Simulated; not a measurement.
# S8Sc4Cd2, r2SCAN: a self-consistent calculation at fixed positions

Program: an electronic-structure code (development build), plane waves with its own PAW datasets. The cell is a slab in vacuum. It was generated, and needn't be a real material.

## Input

Lengths are in Å, energies in eV and positions fractional. Keys for the starting density, mixing and convergence are left out.

```yaml
crystal:
  lattice:
    - [7.923123, 0.0, 0.0]
    - [3.88463, -6.808996, 0.0]
    - [0.0, 0.0, 15.450098]
  atoms:
    - { symbol: S, position: [0.504858, 0.548423, 0.353367] }
    - { symbol: S, position: [0.042597, 0.028135, 0.368253] }
    - { symbol: S, position: [0.023178, 0.560316, 0.3511] }
    - { symbol: S, position: [0.83122, 0.415561, 0.148843] }
    - { symbol: S, position: [0.369757, 0.366159, 0.142669] }
    - { symbol: S, position: [0.839132, 0.872522, 0.133654] }
    - { symbol: S, position: [0.548655, 0.999311, 0.352241] }
    - { symbol: S, position: [0.387585, 0.875848, 0.148038] }
    - { symbol: Sc, position: [0.530843, 0.559703, 0.054179] }
    - { symbol: Sc, position: [0.686514, 0.705198, 0.247979] }
    - { symbol: Sc, position: [0.041771, 0.551008, 0.044502] }
    - { symbol: Sc, position: [0.546124, 0.035709, 0.051259] }
    - { symbol: Cd, position: [0.335844, 0.382136, 0.30752] }
    - { symbol: Cd, position: [0.025596, 0.040652, 0.202156] }
kpoints:
  mp_grid: { grid: [3, 3, 1], shift: [0.0, 0.5, 0.0] }
magnetization:
  spin_polarized: false
scf:
  occupations: { method: fermi_dirac }
  lower_state_search: "off"
hamiltonian:
  pseudopotentials: { kind: paw }
  xc: r2scan
basis:
  ecutwfc: 500
```

## Result

- Free energy: -32351.0181 eV per cell, -2310.7870 eV per atom (its zero depends on the PAW datasets)
- Energy extrapolated to zero smearing: -32350.7658 eV per cell
- Valence electrons: 132
- k-points at the start of the run: 5
- Spin: not polarised

Electrons near each atom are the smooth valence density's integral over a sphere (radii in Å: S 1.32, Sc 1.40, Cd 1.40). The spheres may overlap, only waves up to 11 Å⁻¹ are summed, and the values aren't ionic charges.

| Atom | Electrons |
|---|---|
| S 1 | 5.09 |
| S 2 | 4.87 |
| S 3 | 5.18 |
| S 4 | 5.36 |
| S 5 | 5.29 |
| S 6 | 5.39 |
| S 7 | 5.05 |
| S 8 | 5.36 |
| Sc 9 | 9.30 |
| Sc 10 | 9.39 |
| Sc 11 | 9.21 |
| Sc 12 | 9.39 |
| Cd 13 | 18.90 |
| Cd 14 | 18.60 |

Long-wave Fourier components of the smooth valence density, as its integral over the cell times exp(-iG·r), in electrons:

| h k l | d, Å | Re | Im |
|---|---|---|---|
| 0 0 1 | 15.450 | 28.9 | -94.3 |
| 0 0 2 | 7.725 | -25.3 | -15.7 |
| 1 0 0 | 6.882 | -6.63 | -6.27 |
| 1 1 0 | 6.815 | -4.50 | 9.30 |
| 0 1 0 | 6.809 | -7.21 | 0.17 |
| 1 0 1 | 6.287 | -8.34 | 8.95 |
| 1 0 -1 | 6.287 | 5.29 | 7.36 |
| 1 1 1 | 6.235 | 1.20 | -4.72 |
| 1 1 -1 | 6.235 | -8.14 | -2.20 |
| 0 1 1 | 6.231 | -2.00 | 7.79 |
| 0 1 -1 | 6.231 | 3.73 | 5.01 |
| 0 0 3 | 5.150 | 16.2 | -9.32 |
| 1 0 2 | 5.139 | 3.09 | -0.71 |
| 1 0 -2 | 5.139 | -20.3 | 14.0 |

This state isn't known to be the ground state.
